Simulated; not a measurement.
# Zr6Br6, PBE: a self-consistent calculation at fixed positions

Program: an electronic-structure code (development build), plane waves with its own PAW datasets. The cell is a slab in vacuum. It was generated, and needn't be a real material.

## Input

Lengths are in Å, energies in eV and positions fractional. Keys for the starting density, mixing and convergence are left out.

```yaml
crystal:
  lattice:
    - [9.802052, 0.0, 0.0]
    - [-0.77271, 3.514247, 0.0]
    - [0.0, 0.0, 25.09386557]
  atoms:
    - { symbol: Zr, position: [0.645418, 0.811496, 0.40685978] }
    - { symbol: Zr, position: [0.64852, 0.242139, 0.53627704] }
    - { symbol: Zr, position: [0.662713, 0.733588, 0.6612718] }
    - { symbol: Zr, position: [0.379427, 0.656174, 0.3387282] }
    - { symbol: Zr, position: [0.382386, 0.150943, 0.46624333] }
    - { symbol: Zr, position: [0.400077, 0.60672, 0.58908824] }
    - { symbol: Br, position: [0.175155, 0.075697, 0.38965401] }
    - { symbol: Br, position: [0.191179, 0.548333, 0.5106533] }
    - { symbol: Br, position: [0.201492, 0.005405, 0.63551897] }
    - { symbol: Br, position: [0.82222, 0.409867, 0.35951775] }
    - { symbol: Br, position: [0.835968, 0.878649, 0.48660444] }
    - { symbol: Br, position: [0.847754, 0.334824, 0.61066208] }
kpoints:
  mp_grid: { grid: [2, 5, 1], shift: [0.5, 0.5, 0.0] }
magnetization:
  spin_polarized: false
scf:
  occupations: { method: cold, width: 0.1193 }
  lower_state_search: "off"
hamiltonian:
  pseudopotentials: { kind: paw }
  xc: pbe
efield:
  axis: 3
  dipole_correction: true
basis:
  ecutwfc: 420
```

## Result

- Free energy: -41807.6296 eV per cell, -3483.9691 eV per atom (its zero depends on the PAW datasets)
- Energy extrapolated to zero smearing: -41807.6426 eV per cell
- Valence electrons: 114
- k-points at the start of the run: 5
- Spin: not polarised

Electrons near each atom are the smooth valence density's integral over a sphere (radii in Å: Zr 1.40, Br 1.40). The spheres may overlap, only waves up to 11 Å⁻¹ are summed, and the values aren't ionic charges.

| Atom | Electrons |
|---|---|
| Zr 1 | 9.84 |
| Zr 2 | 9.88 |
| Zr 3 | 9.83 |
| Zr 4 | 9.80 |
| Zr 5 | 9.83 |
| Zr 6 | 9.80 |
| Br 7 | 6.09 |
| Br 8 | 6.14 |
| Br 9 | 6.07 |
| Br 10 | 6.11 |
| Br 11 | 6.15 |
| Br 12 | 6.14 |

Long-wave Fourier components of the smooth valence density, as its integral over the cell times exp(-iG·r), in electrons:

| h k l | d, Å | Re | Im |
|---|---|---|---|
| 0 0 1 | 25.094 | -88.9 | -0.31 |
| 0 0 2 | 12.547 | 33.5 | 0.06 |
| 1 0 0 | 9.573 | -27.2 | 4.16 |
| 1 0 1 | 8.945 | 14.5 | -2.08 |
| 1 0 -1 | 8.945 | 27.5 | -3.63 |
| 0 0 3 | 8.365 | 12.2 | 0.69 |
| 1 0 2 | 7.611 | -2.42 | -0.24 |
| 1 0 -2 | 7.611 | -13.1 | 0.42 |
| 1 0 3 | 6.299 | -0.09 | 0.74 |
| 1 0 -3 | 6.299 | -4.01 | 3.00 |
| 0 0 4 | 6.274 | -23.4 | -1.31 |
| 1 0 4 | 5.247 | -2.85 | 0.35 |
| 1 0 -4 | 5.247 | 9.99 | -4.10 |
| 0 0 5 | 5.019 | 7.10 | 1.25 |

This state isn't known to be the ground state.
